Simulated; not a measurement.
# Pt2Rh2As2S4, r2SCAN: a self-consistent calculation at fixed positions

Program: an electronic-structure code (development build), plane waves with its own PAW datasets. The cell is a slab in vacuum. It was generated, and needn't be a real material.

## Input

Lengths are in Å, energies in eV and positions fractional. Keys for the starting density, mixing and convergence are left out.

```yaml
crystal:
  lattice:
    - [8.36677, 0.0, 0.0]
    - [0.195704, -5.788377, 0.0]
    - [0.0, 0.0, 12.241685]
  atoms:
    - { symbol: Pt, position: [0.449387, 0.750605, 0.24528] }
    - { symbol: Pt, position: [0.645791, 0.231052, 0.045738] }
    - { symbol: Rh, position: [0.943599, 0.740211, 0.156005], spin: 3.0 }
    - { symbol: Rh, position: [0.129419, 0.264473, 0.13151], spin: 3.0 }
    - { symbol: As, position: [0.515159, 0.136159, 0.229543] }
    - { symbol: As, position: [0.561459, 0.636411, 0.056656] }
    - { symbol: S, position: [0.891773, 0.349631, 0.172525] }
    - { symbol: S, position: [0.206165, 0.857368, 0.127453] }
    - { symbol: S, position: [0.305199, 0.368175, 0.267365] }
    - { symbol: S, position: [0.770338, 0.862222, 0.032525] }
kpoints:
  mp_grid: { grid: [2, 3, 1], shift: [0.0, 0.0, 0.0] }
magnetization:
  spin_polarized: true
scf:
  occupations: { method: cold, width: 0.1224 }
  lower_state_search: "off"
hamiltonian:
  pseudopotentials: { kind: paw }
  xc: r2scan
basis:
  ecutwfc: 500
```

## Result

- Free energy: -51253.4777 eV per cell, -5125.3478 eV per atom (its zero depends on the PAW datasets)
- Valence electrons: 124
- Spin: collinear
- Total spin moment of the cell: about -0.2 μB

Electrons near each atom are the smooth valence density's integral over a sphere (radii in Å: Pt 1.40, Rh 1.40, As 1.40, S 1.32). The spheres may overlap, only waves up to 11 Å⁻¹ are summed, and the values aren't ionic charges. The spin moments are the program's own, from other spheres that don't overlap.

| Atom | Electrons | Spin moment, μB |
|---|---|---|
| Pt 1 | 16.96 | -0.06 |
| Pt 2 | 16.98 | 0.00 |
| Rh 3 | 16.28 | 0.04 |
| Rh 4 | 16.35 | -0.05 |
| As 5 | 14.18 | 0.00 |
| As 6 | 14.08 | 0.00 |
| S 7 | 5.49 | 0.00 |
| S 8 | 5.25 | -0.06 |
| S 9 | 5.41 | -0.01 |
| S 10 | 5.59 | 0.00 |

Long-wave Fourier components of the smooth valence density, as its integral over the cell times exp(-iG·r), in electrons:

| h k l | d, Å | Re | Im |
|---|---|---|---|
| 0 0 1 | 12.242 | 64.6 | -83.5 |
| 1 0 0 | 8.362 | -22.8 | 7.11 |
| 1 0 1 | 6.905 | -11.2 | 29.5 |
| 1 0 -1 | 6.905 | 1.84 | 2.69 |
| 0 0 2 | 6.121 | -15.4 | -60.3 |
| 0 1 0 | 5.788 | -0.26 | 0.17 |
| 0 1 1 | 5.233 | 0.05 | -4.60 |
| 0 1 -1 | 5.233 | -5.06 | -1.55 |
| 1 0 2 | 4.939 | 8.49 | 12.6 |
| 1 0 -2 | 4.939 | -0.57 | 32.1 |
| 1 1 0 | 4.836 | -5.63 | -0.20 |
| 1 -1 0 | 4.686 | -0.92 | 2.04 |
| 1 1 1 | 4.498 | 1.30 | 10.7 |
| 1 1 -1 | 4.498 | 3.90 | -10.0 |

This state isn't known to be the ground state.
